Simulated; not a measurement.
# NbP, PBE: a self-consistent calculation at fixed positions

Program: an electronic-structure code (development build), plane waves with its own PAW datasets. The cell is a known structure type with other elements put in, at an estimated volume. It was generated, and needn't be a real material.

## Input

Lengths are in Å, energies in eV and positions fractional. Keys for the starting density, mixing and convergence are left out.

```yaml
crystal:
  lattice:
    - [0.0, 2.561594, 2.561594]
    - [2.561594, 0.0, 2.561594]
    - [2.561594, 2.561594, 0.0]
  atoms:
    - { symbol: Nb, position: [0.0, 0.0, 0.0] }
    - { symbol: P, position: [0.25, 0.25, 0.25] }
kpoints:
  mp_grid: { grid: [6, 6, 6], shift: [0.0, 0.0, 0.0] }
magnetization:
  spin_polarized: false
scf:
  occupations: { method: fermi_dirac }
  lower_state_search: "off"
hamiltonian:
  pseudopotentials: { kind: paw }
  xc: pbe
basis:
  ecutwfc: 420
```

## Result

- Free energy: -5306.9597 eV per cell, -2653.4799 eV per atom (its zero depends on the PAW datasets)
- Energy extrapolated to zero smearing: -5306.9356 eV per cell
- Valence electrons: 18
- k-points at the start of the run: 16
- Spin: not polarised

Electrons near each atom are the smooth valence density's integral over a sphere (radii in Å: Nb 1.40, P 1.39). The spheres may overlap, only waves up to 11 Å⁻¹ are summed, and the values aren't ionic charges.

| Atom | Electrons |
|---|---|
| Nb 1 | 12.08 |
| P 2 | 5.77 |

Long-wave Fourier components of the smooth valence density, as its integral over the cell times exp(-iG·r), in electrons:

| h k l | d, Å | Re | Im |
|---|---|---|---|
| 0 0 1 | 2.958 | 6.70 | -1.80 |
| 0 1 0 | 2.958 | 6.70 | -1.80 |
| 1 0 0 | 2.958 | 6.70 | -1.80 |
| 1 1 1 | 2.958 | 6.70 | 1.80 |
| 0 1 1 | 2.562 | 4.38 | 0.00 |
| 1 0 1 | 2.562 | 4.38 | 0.00 |
| 1 1 0 | 2.562 | 4.38 | 0.00 |
| 0 1 -1 | 1.811 | 3.15 | 0.00 |
| 1 0 -1 | 1.811 | 3.15 | 0.00 |
| 1 1 2 | 1.811 | 3.15 | 0.00 |
| 1 2 1 | 1.811 | 3.15 | 0.00 |
| 1 -1 0 | 1.811 | 3.15 | 0.00 |
| 2 1 1 | 1.811 | 3.15 | 0.00 |
| 0 1 2 | 1.545 | 1.94 | -0.21 |

This state isn't known to be the ground state.
